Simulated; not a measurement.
# Co2, PBE: a self-consistent calculation at fixed positions

Program: an electronic-structure code (development build), plane waves with its own PAW datasets. The system is an isolated atom, molecule or cluster in a periodic box.

## Input

Lengths are in Å, energies in eV and positions fractional. Keys for the starting density, mixing and convergence are left out.

```yaml
crystal:
  lattice:
    - [7.992688, 0.0, 0.0]
    - [0.0, 7.915326, 0.0]
    - [0.0, 0.0, 7.411672]
  atoms:
    - { symbol: Co, position: [0.747463, 0.286186, 0.930445] }
    - { symbol: Co, position: [0.075132, 0.294573, 0.164363] }
kpoints:
  mp_grid: { grid: [1, 1, 1], shift: [0.0, 0.0, 0.0] }
magnetization:
  spin_polarized: false
scf:
  occupations: { method: fermi_dirac }
  lower_state_search: "off"
hamiltonian:
  pseudopotentials: { kind: paw }
  xc: pbe
basis:
  ecutwfc: 420
```

## Result

- Free energy: -10241.2554 eV per cell, -5120.6277 eV per atom (its zero depends on the PAW datasets)
- Energy extrapolated to zero smearing: -10240.8006 eV per cell
- Valence electrons: 34
- k-points at the start of the run: 1
- Spin: not polarised

Electrons near each atom are the smooth valence density's integral over a sphere (radii in Å: Co 1.39). The spheres may overlap, only waves up to 11 Å⁻¹ are summed, and the values aren't ionic charges.

| Atom | Electrons |
|---|---|
| Co 1 | 15.76 |
| Co 2 | 15.76 |

Long-wave Fourier components of the smooth valence density, as its integral over the cell times exp(-iG·r), in electrons:

| h k l | d, Å | Re | Im |
|---|---|---|---|
| 1 0 0 | 7.993 | 14.2 | 8.88 |
| 0 1 0 | 7.915 | -8.07 | -31.1 |
| 0 0 1 | 7.412 | 22.7 | -6.98 |
| 1 1 0 | 5.624 | 4.56 | -14.6 |
| 1 -1 0 | 5.624 | -12.1 | 11.4 |
| 1 0 1 | 5.435 | -5.35 | -1.42 |
| 1 0 -1 | 5.435 | 19.1 | 22.0 |
| 0 1 1 | 5.410 | -11.6 | -18.8 |
| 0 1 -1 | 5.410 | 1.02 | -23.2 |
| 1 1 1 | 4.480 | -0.04 | 6.10 |
| 1 1 -1 | 4.480 | 15.6 | -22.8 |
| 1 -1 1 | 4.480 | 2.26 | -4.01 |
| 1 -1 -1 | 4.480 | -25.1 | 12.5 |
| 2 0 0 | 3.996 | -5.72 | -11.7 |

This state isn't known to be the ground state.
